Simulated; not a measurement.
# Nb2PS2, PBE with spin-orbit coupling: a self-consistent calculation at fixed positions

Program: an electronic-structure code (development build), plane waves with its own PAW datasets. The cell is a crystal's, with a point defect. It was generated, and needn't be a real material.

## Input

Lengths are in Å, energies in eV and positions fractional. Keys for the starting density, mixing and convergence are left out.

```yaml
crystal:
  lattice:
    - [-0.024686, 0.064411, 4.673816]
    - [3.599813, -0.000286, -0.017962]
    - [1.811755, 5.808318, -2.264916]
  atoms:
    - { symbol: Nb, position: [0.610349, 0.876114, 0.25609], spin: 1, spin_axis: [0.27907, 0.89466, -0.34887] }
    - { symbol: Nb, position: [0.372213, 0.104336, 0.761288], spin: 1, spin_axis: [0.27907, 0.89466, -0.34887] }
    - { symbol: P, position: [0.816, 0.499995, 0.008985] }
    - { symbol: S, position: [0.184722, 0.860593, 0.373806] }
    - { symbol: S, position: [0.77299, 0.249508, 0.569678] }
kpoints:
  mp_grid: { grid: [4, 5, 3], shift: [0.5, 0.5, 0.0] }
magnetization:
  noncollinear: true
  spin_orbit: true
scf:
  occupations: { method: fermi_dirac }
hamiltonian:
  pseudopotentials: { kind: paw_fr }
  xc: pbe
basis:
  ecutwfc: 420
```

## Result

- Free energy: -11668.1228 eV per cell, -2333.6246 eV per atom (its zero depends on the PAW datasets)
- Energy extrapolated to zero smearing: -11668.0731 eV per cell
- Valence electrons: 43
- k-points at the start of the run: 60
- Spin: spinor wavefunctions, with every site's spin moment under 0.01 μB

Electrons near each atom are the smooth valence density's integral over a sphere (radii in Å: Nb 1.40, P 1.39, S 1.32). The spheres may overlap, only waves up to 11 Å⁻¹ are summed, and the values aren't ionic charges.

| Atom | Electrons |
|---|---|
| Nb 1 | 11.34 |
| Nb 2 | 11.08 |
| P 3 | 4.32 |
| S 4 | 5.45 |
| S 5 | 5.45 |

Long-wave Fourier components of the smooth valence density, as its integral over the cell times exp(-iG·r), in electrons:

| h k l | d, Å | Re | Im |
|---|---|---|---|
| 0 0 1 | 5.839 | -3.51 | -1.65 |
| 1 0 0 | 4.380 | -10.2 | 2.46 |
| 1 0 -1 | 4.297 | -8.86 | 1.36 |
| 0 1 1 | 3.440 | 9.69 | -0.11 |
| 0 1 0 | 3.440 | 11.4 | 0.02 |
| 1 0 1 | 3.032 | 5.77 | 0.29 |
| 1 0 -2 | 2.951 | 5.63 | 4.01 |
| 0 0 2 | 2.920 | -9.51 | 1.82 |
| 1 -1 -1 | 2.866 | -8.70 | -0.62 |
| 1 1 0 | 2.837 | -8.63 | -3.86 |
| 0 1 2 | 2.643 | -12.8 | 0.46 |
| 0 1 -1 | 2.643 | -11.5 | 0.77 |
| 1 -1 0 | 2.590 | -4.51 | -2.50 |
| 1 1 1 | 2.569 | -3.66 | -0.85 |

This state isn't known to be the ground state.
